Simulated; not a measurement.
# Ca2Ti2N4, a composed functional: a self-consistent calculation at fixed positions

Program: an electronic-structure code (development build), plane waves with its own PAW datasets. The cell is strained, with displaced atoms. It was generated, and needn't be a real material.

## Input

Lengths are in Å, energies in eV and positions fractional. Keys for the starting density, mixing and convergence are left out.

```yaml
crystal:
  lattice:
    - [3.988536, 0.020364, -0.070501]
    - [0.018694, 3.709967, -0.103409]
    - [-0.135092, -0.215849, 7.842992]
  atoms:
    - { symbol: Ca, position: [0.08583, 0.986389, 0.852139] }
    - { symbol: Ca, position: [0.587135, 0.515835, 0.155472] }
    - { symbol: Ti, position: [0.062395, 0.002329, 0.422466] }
    - { symbol: Ti, position: [0.57778, 0.484881, 0.589082] }
    - { symbol: "N", position: [0.588651, 0.005167, 0.469181] }
    - { symbol: "N", position: [0.079211, 0.497635, 0.530585] }
    - { symbol: "N", position: [0.102452, 0.99605, 0.162758] }
    - { symbol: "N", position: [0.62773, 0.500914, 0.845265] }
kpoints:
  mp_grid: { grid: [3, 3, 2], shift: [0, 0, 0] }
magnetization:
  spin_polarized: false
scf:
  occupations: { method: fermi_dirac, width: 0.0318 }
hamiltonian:
  pseudopotentials: { kind: paw }
  xc:
    exchange: hjs_pbesol
    correlation: pbesol
    exx: { coeff: 0.297, omega: 0.192 }
basis:
  ecutwfc: 420
```

## Result

The hybrid ran on the mesh above. Its free energy and density were then corrected to a 5×5×3 mesh, by adding the change that a PBEsol run showed between the two meshes.

- Free energy: -10102.2127 eV per cell, -1262.7766 eV per atom (its zero depends on the PAW datasets)
- Valence electrons: 64
- k-points at the start of the run: 10
- Spin: not polarised

Electrons near each atom are the smooth valence density's integral over a sphere (radii in Å: Ca 1.40, Ti 1.40, N 1.02). The spheres may overlap, only waves up to 11 Å⁻¹ are summed, and the values aren't ionic charges.

| Atom | Electrons |
|---|---|
| Ca 1 | 8.42 |
| Ca 2 | 8.41 |
| Ti 3 | 11.61 |
| Ti 4 | 11.53 |
| N 5 | 5.02 |
| N 6 | 5.02 |
| N 7 | 4.71 |
| N 8 | 4.73 |

Long-wave Fourier components of the smooth valence density, as its integral over the cell times exp(-iG·r), in electrons:

| h k l | d, Å | Re | Im |
|---|---|---|---|
| 0 0 1 | 7.830 | -12.6 | 0.28 |
| 1 0 0 | 3.987 | 0.99 | 1.54 |
| 0 0 2 | 3.915 | 8.21 | -0.23 |
| 0 1 0 | 3.706 | 0.04 | 0.22 |
| 1 0 -1 | 3.603 | 1.49 | 1.76 |
| 1 0 1 | 3.504 | -2.13 | -2.55 |
| 0 1 -1 | 3.423 | -0.71 | 7.58 |
| 0 1 1 | 3.280 | 0.24 | -4.10 |
| 1 0 -2 | 2.843 | -3.97 | -12.7 |
| 0 1 -2 | 2.768 | 1.39 | -18.9 |
| 1 0 2 | 2.746 | 5.96 | 12.2 |
| 1 1 0 | 2.726 | 20.2 | -11.3 |
| 1 -1 0 | 2.703 | 19.5 | -12.3 |
| 1 1 -1 | 2.627 | 2.66 | -4.26 |

This state isn't known to be the ground state.
